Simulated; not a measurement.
# Cs2Yb2S4, r2SCAN: a self-consistent calculation at fixed positions

Program: an electronic-structure code (development build), plane waves with its own PAW datasets. The cell is a known structure type with other elements put in, then strained and with its atoms displaced. It was generated, and needn't be a real material.

## Input

Lengths are in Å, energies in eV and positions fractional. Keys for the starting density, mixing and convergence are left out.

```yaml
crystal:
  lattice:
    - [2.123031, 3.637078, 0.019401]
    - [-2.076382, 3.610145, 0.033374]
    - [-0.055529, 0.12109, 16.503818]
  atoms:
    - { symbol: Cs, position: [0.333836, 0.328577, 0.244643] }
    - { symbol: Cs, position: [0.675837, 0.689495, 0.751176] }
    - { symbol: Yb, position: [0.011001, 0.974504, 0.999422] }
    - { symbol: Yb, position: [0.983127, 0.02256, 0.500362] }
    - { symbol: S, position: [0.309548, 0.359526, 0.592041] }
    - { symbol: S, position: [0.696989, 0.643115, 0.098478] }
    - { symbol: S, position: [0.39537, 0.303022, 0.902145] }
    - { symbol: S, position: [0.652368, 0.686269, 0.413531] }
kpoints:
  mp_grid: { grid: [5, 5, 1], shift: [0.0, 0.0, 0.5] }
magnetization:
  spin_polarized: false
scf:
  occupations: { method: cold, width: 0.0415 }
  lower_state_search: standard
hamiltonian:
  pseudopotentials: { kind: paw }
  xc: r2scan
basis:
  ecutwfc: 500
```

## Result

- Free energy: -42620.8550 eV per cell, -5327.6069 eV per atom (its zero depends on the PAW datasets)
- Energy extrapolated to zero smearing: -42620.8535 eV per cell
- Valence electrons: 90
- k-points at the start of the run: 13
- Spin: not polarised

Electrons near each atom are the smooth valence density's integral over a sphere (radii in Å: Cs 1.40, Yb 1.40, S 1.32). The spheres may overlap, only waves up to 11 Å⁻¹ are summed, and the values aren't ionic charges.

| Atom | Electrons |
|---|---|
| Cs 1 | 6.70 |
| Cs 2 | 6.70 |
| Yb 3 | 21.82 |
| Yb 4 | 21.86 |
| S 5 | 5.28 |
| S 6 | 5.29 |
| S 7 | 5.29 |
| S 8 | 5.29 |

Long-wave Fourier components of the smooth valence density, as its integral over the cell times exp(-iG·r), in electrons:

| h k l | d, Å | Re | Im |
|---|---|---|---|
| 0 0 1 | 16.502 | -0.01 | 0.30 |
| 0 0 2 | 8.251 | 38.3 | -0.52 |
| 0 0 3 | 5.501 | -2.40 | 0.29 |
| 0 0 4 | 4.126 | 36.1 | 1.01 |
| 1 0 0 | 3.654 | 24.6 | 1.60 |
| 1 1 0 | 3.623 | 24.3 | 1.89 |
| 0 1 0 | 3.613 | 25.1 | 0.48 |
| 1 0 1 | 3.568 | -1.18 | -2.26 |
| 1 0 -1 | 3.566 | 0.31 | -1.72 |
| 1 1 1 | 3.550 | 0.09 | 2.66 |
| 0 1 1 | 3.539 | -0.51 | 4.92 |
| 1 1 -1 | 3.528 | 0.74 | 2.62 |
| 0 1 -1 | 3.520 | 0.89 | 3.71 |
| 1 0 2 | 3.343 | 35.0 | -0.93 |

This state isn't known to be the ground state.
